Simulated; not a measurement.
# O6V2Cu2, a composed functional: a self-consistent calculation at fixed positions

Program: an electronic-structure code (development build), plane waves with its own PAW datasets. The cell is a slab in vacuum. It was generated, and needn't be a real material.

## Input

Lengths are in Å, energies in eV and positions fractional. Keys for the starting density, mixing and convergence are left out.

```yaml
crystal:
  lattice:
    - [4.771554, 0.0, 0.0]
    - [2.265315, 4.809599, 0.0]
    - [0.0, 0.0, 24.08219819]
  atoms:
    - { symbol: O, position: [0.468531, 0.286512, 0.37657836] }
    - { symbol: O, position: [0.90823, 0.473372, 0.54667649] }
    - { symbol: V, position: [0.420087, 0.95769, 0.35295781], spin: 2.0 }
    - { symbol: V, position: [0.81232, 0.16923, 0.52624821], spin: 2.0 }
    - { symbol: O, position: [0.810244, 0.924857, 0.47473835] }
    - { symbol: O, position: [0.195112, 0.14625, 0.64704219] }
    - { symbol: O, position: [0.298151, 0.851417, 0.41786705] }
    - { symbol: O, position: [0.661044, 0.097136, 0.58856386] }
    - { symbol: Cu, position: [0.131687, 0.540341, 0.44436647], spin: 1.0 }
    - { symbol: Cu, position: [0.495935, 0.767849, 0.61293557], spin: 1.0 }
kpoints:
  mp_grid: { grid: [4, 4, 1], shift: [0.0, 0.0, 0.0] }
magnetization:
  spin_polarized: true
scf:
  occupations: { method: fermi_dirac, width: 0.0393 }
hamiltonian:
  pseudopotentials: { kind: paw }
  xc: { exchange: { rpw86: 0.72, slater: 0.28 }, correlation: pbe }
efield:
  axis: 3
  dipole_correction: true
  amplitude: 0.238
basis:
  ecutwfc: 420
```

## Result

- Free energy: -22429.4110 eV per cell, -2242.9411 eV per atom (its zero depends on the PAW datasets)
- Energy extrapolated to zero smearing: -22429.3895 eV per cell
- Valence electrons: 100
- k-points at the start of the run: 10
- Spin: collinear
- Total spin moment of the cell: about 0.0 μB

Electrons near each atom are the smooth valence density's integral over a sphere (radii in Å: O 0.95, V 1.40, Cu 1.40). The spheres may overlap, only waves up to 11 Å⁻¹ are summed, and the values aren't ionic charges. The spin moments are the program's own, from other spheres that don't overlap.

| Atom | Electrons | Spin moment, μB |
|---|---|---|
| O 1 | 5.42 | -0.21 |
| O 2 | 5.42 | -0.12 |
| V 3 | 12.19 | 1.25 |
| V 4 | 12.88 | 0.24 |
| O 5 | 5.53 | -0.08 |
| O 6 | 5.17 | -1.19 |
| O 7 | 5.46 | -0.27 |
| O 8 | 5.49 | -0.12 |
| Cu 9 | 18.00 | -0.19 |
| Cu 10 | 17.91 | -0.29 |

Long-wave Fourier components of the smooth valence density, as its integral over the cell times exp(-iG·r), in electrons:

| h k l | d, Å | Re | Im |
|---|---|---|---|
| 0 0 1 | 24.082 | -82.3 | -0.74 |
| 0 0 2 | 12.041 | 40.2 | 0.26 |
| 0 0 3 | 8.027 | 2.13 | 0.43 |
| 0 0 4 | 6.021 | -24.3 | 1.16 |
| 0 0 5 | 4.816 | 22.3 | -6.07 |
| 0 1 0 | 4.810 | 9.89 | 7.65 |
| 0 1 1 | 4.716 | -6.20 | -4.11 |
| 0 1 -1 | 4.716 | -2.77 | -7.17 |
| 0 1 2 | 4.466 | -5.37 | -5.11 |
| 0 1 -2 | 4.466 | -8.82 | 5.51 |
| 1 0 0 | 4.317 | -11.6 | -6.72 |
| 1 0 1 | 4.249 | -7.18 | 0.53 |
| 1 0 -1 | 4.249 | 14.6 | 3.61 |
| 1 1 0 | 4.231 | -10.1 | -3.82 |

This state isn't known to be the ground state.
